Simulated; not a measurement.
# Pd2, PBE: a self-consistent calculation at fixed positions

Program: an electronic-structure code (development build), plane waves with its own PAW datasets. The cell is a known structure type with other elements put in, at an estimated volume. It was generated, and needn't be a real material.

## Input

Lengths are in Å, energies in eV and positions fractional. Keys for the starting density, mixing and convergence are left out.

```yaml
crystal:
  lattice:
    - [1.293845, 2.241004, 0.0]
    - [-1.293845, 2.241004, 0.0]
    - [0.0, 0.0, 4.157]
  atoms:
    - { symbol: Pd, position: [0.3333, 0.3334, 0.25] }
    - { symbol: Pd, position: [0.6666, 0.6667, 0.75] }
kpoints:
  mp_grid: { grid: [8, 8, 4], shift: [0.0, 0.0, 0.0] }
magnetization:
  spin_polarized: false
scf:
  occupations: { method: fermi_dirac, width: 0.1192 }
  lower_state_search: "off"
hamiltonian:
  pseudopotentials: { kind: paw }
  xc: pbe
basis:
  ecutwfc: 420
```

## Result

- Free energy: -13944.3999 eV per cell, -6972.1999 eV per atom (its zero depends on the PAW datasets)
- Energy extrapolated to zero smearing: -13944.3201 eV per cell
- Valence electrons: 36
- k-points at the start of the run: 63
- Spin: not polarised

Electrons near each atom are the smooth valence density's integral over a sphere (radii in Å: Pd 1.40). The spheres may overlap, only waves up to 11 Å⁻¹ are summed, and the values aren't ionic charges.

| Atom | Electrons |
|---|---|
| Pd 1 | 17.95 |
| Pd 2 | 17.95 |

Long-wave Fourier components of the smooth valence density, as its integral over the cell times exp(-iG·r), in electrons:

| h k l | d, Å | Re | Im |
|---|---|---|---|
| 0 1 0 | 2.241 | -8.65 | 0.00 |
| 1 0 0 | 2.241 | -8.65 | 0.00 |
| 1 1 0 | 2.241 | -8.65 | 0.00 |
| 0 0 2 | 2.079 | -15.6 | 0.00 |
| 0 1 1 | 1.973 | -12.5 | 0.00 |
| 0 1 -1 | 1.973 | 12.5 | 0.00 |
| 1 0 1 | 1.973 | -12.5 | 0.00 |
| 1 0 -1 | 1.973 | 12.5 | 0.00 |
| 1 1 1 | 1.973 | 12.5 | 0.00 |
| 1 1 -1 | 1.973 | -12.5 | 0.00 |
| 0 1 2 | 1.524 | 4.39 | 0.00 |
| 0 1 -2 | 1.524 | 4.39 | 0.00 |
| 1 0 2 | 1.524 | 4.39 | 0.00 |
| 1 0 -2 | 1.524 | 4.39 | 0.00 |

This state isn't known to be the ground state.
